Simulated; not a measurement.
# Cr3Al12, a composed functional: a self-consistent calculation at fixed positions

Program: an electronic-structure code (development build), plane waves with its own PAW datasets. The cell is strained, with displaced atoms. It was generated, and needn't be a real material.

## Input

Lengths are in Å, energies in eV and positions fractional. Keys for the starting density, mixing and convergence are left out.

```yaml
crystal:
  lattice:
    - [5.285339, -0.030971, -0.002131]
    - [2.694954, -8.880286, -0.026465]
    - [0.943681, -0.020184, -5.197913]
  atoms:
    - { symbol: Cr, position: [0.251632, 0.272889, 0.189923] }
    - { symbol: Cr, position: [0.564556, 0.722417, 0.199835] }
    - { symbol: Al, position: [0.255324, 0.006109, 0.017091] }
    - { symbol: Cr, position: [0.732838, 0.007942, 0.862909] }
    - { symbol: Al, position: [0.590889, 0.006134, 0.342131] }
    - { symbol: Al, position: [0.82427, 0.226581, 0.075004] }
    - { symbol: Al, position: [0.054516, 0.766589, 0.034507] }
    - { symbol: Al, position: [0.462124, 0.258749, 0.677352] }
    - { symbol: Al, position: [0.722605, 0.742514, 0.659342] }
    - { symbol: Al, position: [0.017308, 0.161375, 0.552318] }
    - { symbol: Al, position: [0.166185, 0.847007, 0.559133] }
    - { symbol: Al, position: [0.849702, 0.461118, 0.431186] }
    - { symbol: Al, position: [0.331921, 0.548071, 0.44075] }
    - { symbol: Al, position: [0.963578, 0.501388, 0.904567] }
    - { symbol: Al, position: [0.46841, 0.520279, 0.89616] }
kpoints:
  mp_grid: { grid: [4, 2, 4], shift: [0.0, 0.5, 0.5] }
magnetization:
  spin_polarized: false
scf:
  occupations: { method: fermi_dirac, width: 0.1333 }
  lower_state_search: "off"
hamiltonian:
  pseudopotentials: { kind: paw }
  xc: { exchange: r2scan, correlation: pbe }
basis:
  ecutwfc: 500
```

## Result

- Free energy: -16630.7211 eV per cell, -1108.7147 eV per atom (its zero depends on the PAW datasets)
- Energy extrapolated to zero smearing: -16630.5280 eV per cell
- Valence electrons: 78
- k-points at the start of the run: 16
- Spin: not polarised

Electrons near each atom are the smooth valence density's integral over a sphere (radii in Å: Cr 1.40, Al 1.40). The spheres may overlap, only waves up to 11 Å⁻¹ are summed, and the values aren't ionic charges.

| Atom | Electrons |
|---|---|
| Cr 1 | 13.41 |
| Cr 2 | 13.38 |
| Al 3 | 2.17 |
| Cr 4 | 13.49 |
| Al 5 | 2.09 |
| Al 6 | 2.18 |
| Al 7 | 2.17 |
| Al 8 | 2.07 |
| Al 9 | 2.10 |
| Al 10 | 2.20 |
| Al 11 | 2.16 |
| Al 12 | 2.23 |
| Al 13 | 2.19 |
| Al 14 | 2.24 |
| Al 15 | 2.22 |

Long-wave Fourier components of the smooth valence density, as its integral over the cell times exp(-iG·r), in electrons:

| h k l | d, Å | Re | Im |
|---|---|---|---|
| 0 1 0 | 8.864 | 7.41 | -0.50 |
| 0 0 1 | 5.197 | 14.8 | -11.6 |
| 1 1 0 | 5.004 | -13.5 | 1.36 |
| 1 0 0 | 4.975 | -10.8 | 4.43 |
| 0 1 1 | 4.495 | 6.30 | 9.62 |
| 0 1 -1 | 4.473 | 5.97 | -11.6 |
| 0 2 0 | 4.432 | -9.00 | -2.65 |
| 1 1 1 | 3.966 | -21.7 | 16.2 |
| 1 0 1 | 3.944 | -16.9 | 12.6 |
| 1 2 0 | 3.924 | 12.5 | 19.9 |
| 1 -1 0 | 3.883 | 14.0 | 19.9 |
| 0 2 1 | 3.382 | 0.49 | 23.6 |
| 1 2 1 | 3.365 | 5.15 | -1.78 |
| 0 2 -1 | 3.363 | 0.30 | -25.2 |

This state isn't known to be the ground state.
